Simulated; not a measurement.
# Sn6Pt3, RPBE: a self-consistent calculation at fixed positions

Program: an electronic-structure code (development build), plane waves with its own PAW datasets. The cell is a crystal's, with a point defect. It was generated, and needn't be a real material.

## Input

Lengths are in Å, energies in eV and positions fractional. Keys for the starting density, mixing and convergence are left out.

```yaml
crystal:
  lattice:
    - [2.188146, 3.818008, -0.019368]
    - [-2.194258, 3.821537, -0.035218]
    - [0.047397, -0.09424, 13.279987]
  atoms:
    - { symbol: Sn, position: [0.009827, 0.997413, 0.25102] }
    - { symbol: Sn, position: [0.994325, 0.995807, 0.750157] }
    - { symbol: Pt, position: [0.334656, 0.335421, 0.139331] }
    - { symbol: Pt, position: [0.673698, 0.664134, 0.642468] }
    - { symbol: Pt, position: [0.345951, 0.33776, 0.357331] }
    - { symbol: Sn, position: [0.346051, 0.33242, 0.927134] }
    - { symbol: Sn, position: [0.679375, 0.659698, 0.429318] }
    - { symbol: Sn, position: [0.332386, 0.333927, 0.569808] }
    - { symbol: Sn, position: [0.675411, 0.663904, 0.07161] }
kpoints:
  mp_grid: { grid: [5, 5, 2], shift: [0.0, 0.5, 0.5] }
magnetization:
  spin_polarized: false
scf:
  occupations: { method: fermi_dirac }
  lower_state_search: "off"
hamiltonian:
  pseudopotentials: { kind: paw }
  xc: rpbe
basis:
  ecutwfc: 420
```

## Result

- Free energy: -73810.1010 eV per cell, -8201.1223 eV per atom (its zero depends on the PAW datasets)
- Energy extrapolated to zero smearing: -73810.0348 eV per cell
- Valence electrons: 138
- k-points at the start of the run: 25
- Spin: not polarised

Electrons near each atom are the smooth valence density's integral over a sphere (radii in Å: Sn 1.40, Pt 1.40). The spheres may overlap, only waves up to 11 Å⁻¹ are summed, and the values aren't ionic charges.

| Atom | Electrons |
|---|---|
| Sn 1 | 12.16 |
| Sn 2 | 12.07 |
| Pt 3 | 17.06 |
| Pt 4 | 17.03 |
| Pt 5 | 17.07 |
| Sn 6 | 12.08 |
| Sn 7 | 12.30 |
| Sn 8 | 12.30 |
| Sn 9 | 12.28 |

Long-wave Fourier components of the smooth valence density, as its integral over the cell times exp(-iG·r), in electrons:

| h k l | d, Å | Re | Im |
|---|---|---|---|
| 0 0 1 | 13.279 | -10.9 | -13.4 |
| 0 0 2 | 6.639 | -3.84 | -15.5 |
| 0 0 3 | 4.426 | 12.5 | -6.97 |
| 1 1 0 | 3.820 | -18.5 | 13.1 |
| 0 1 0 | 3.804 | -20.7 | -11.0 |
| 1 0 0 | 3.799 | -19.5 | -9.60 |
| 1 1 -1 | 3.685 | -6.98 | 2.91 |
| 0 1 -1 | 3.670 | 15.8 | -12.2 |
| 1 1 1 | 3.657 | 15.0 | 10.9 |
| 1 0 -1 | 3.653 | 15.3 | -12.4 |
| 1 0 1 | 3.651 | -8.85 | -1.94 |
| 0 1 1 | 3.644 | -7.09 | -1.61 |
| 1 1 -2 | 3.331 | -14.6 | -9.40 |
| 0 0 4 | 3.320 | -22.7 | 3.66 |

This state isn't known to be the ground state.
